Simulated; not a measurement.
# SbBa2O6Nd, a composed functional: a self-consistent calculation at fixed positions

Program: an electronic-structure code (development build), plane waves with its own PAW datasets. The cell is strained, with displaced atoms. It was generated, and needn't be a real material.

## Input

Lengths are in Å, energies in eV and positions fractional. Keys for the starting density, mixing and convergence are left out.

```yaml
crystal:
  lattice:
    - [0.137712, 4.10457, 4.299519]
    - [4.403682, -0.145817, 4.583048]
    - [4.357659, 4.342076, -0.099794]
  atoms:
    - { symbol: Sb, position: [0.995196, 0.010179, 0.003436] }
    - { symbol: Ba, position: [0.260307, 0.258657, 0.2527] }
    - { symbol: Ba, position: [0.774797, 0.753547, 0.744327] }
    - { symbol: O, position: [0.763345, 0.204865, 0.243784] }
    - { symbol: O, position: [0.227544, 0.773492, 0.225771] }
    - { symbol: O, position: [0.23846, 0.749283, 0.778477] }
    - { symbol: O, position: [0.79141, 0.217621, 0.766198] }
    - { symbol: O, position: [0.198779, 0.248778, 0.76333] }
    - { symbol: O, position: [0.775654, 0.75352, 0.242494] }
    - { symbol: Nd, position: [0.488746, 0.518818, 0.531393] }
kpoints:
  mp_grid: { grid: [4, 4, 4], shift: [0.0, 0.0, 0.5] }
magnetization:
  spin_polarized: false
scf:
  occupations: { method: gaussian, width: 0.0424 }
  lower_state_search: standard
hamiltonian:
  pseudopotentials: { kind: paw }
  xc: { exchange: r2scan, correlation: pbe }
basis:
  ecutwfc: 500
```

## Result

- Free energy: -29191.3961 eV per cell, -2919.1396 eV per atom (its zero depends on the PAW datasets)
- Energy extrapolated to zero smearing: -29191.3898 eV per cell
- Valence electrons: 85
- k-points at the start of the run: 32
- Spin: not polarised

Electrons near each atom are the smooth valence density's integral over a sphere (radii in Å: Sb 1.40, Ba 1.40, O 0.95, Nd 1.40). The spheres may overlap, only waves up to 11 Å⁻¹ are summed, and the values aren't ionic charges.

| Atom | Electrons |
|---|---|
| Sb 1 | 13.97 |
| Ba 2 | 7.31 |
| Ba 3 | 7.32 |
| O 4 | 5.78 |
| O 5 | 5.74 |
| O 6 | 5.78 |
| O 7 | 5.79 |
| O 8 | 5.72 |
| O 9 | 5.68 |
| Nd 10 | 11.69 |

Long-wave Fourier components of the smooth valence density, as its integral over the cell times exp(-iG·r), in electrons:

| h k l | d, Å | Re | Im |
|---|---|---|---|
| 0 1 0 | 5.211 | 5.04 | 0.74 |
| 0 0 1 | 5.146 | 4.76 | 1.61 |
| 1 1 1 | 4.994 | 7.50 | 1.99 |
| 1 0 0 | 4.787 | 7.85 | -0.31 |
| 1 1 0 | 4.475 | 20.2 | 1.30 |
| 0 1 1 | 4.308 | 19.6 | -3.98 |
| 1 0 1 | 4.283 | 20.1 | 0.25 |
| 0 1 -1 | 3.240 | 14.6 | 1.71 |
| 1 2 1 | 3.173 | 14.2 | -7.11 |
| 1 1 2 | 3.075 | 13.3 | -4.37 |
| 1 0 -1 | 3.039 | 13.4 | -0.83 |
| 1 -1 0 | 3.002 | 13.4 | 4.48 |
| 2 1 1 | 2.967 | 13.8 | -2.97 |
| 1 2 0 | 2.775 | 2.85 | 0.52 |

This state isn't known to be the ground state.
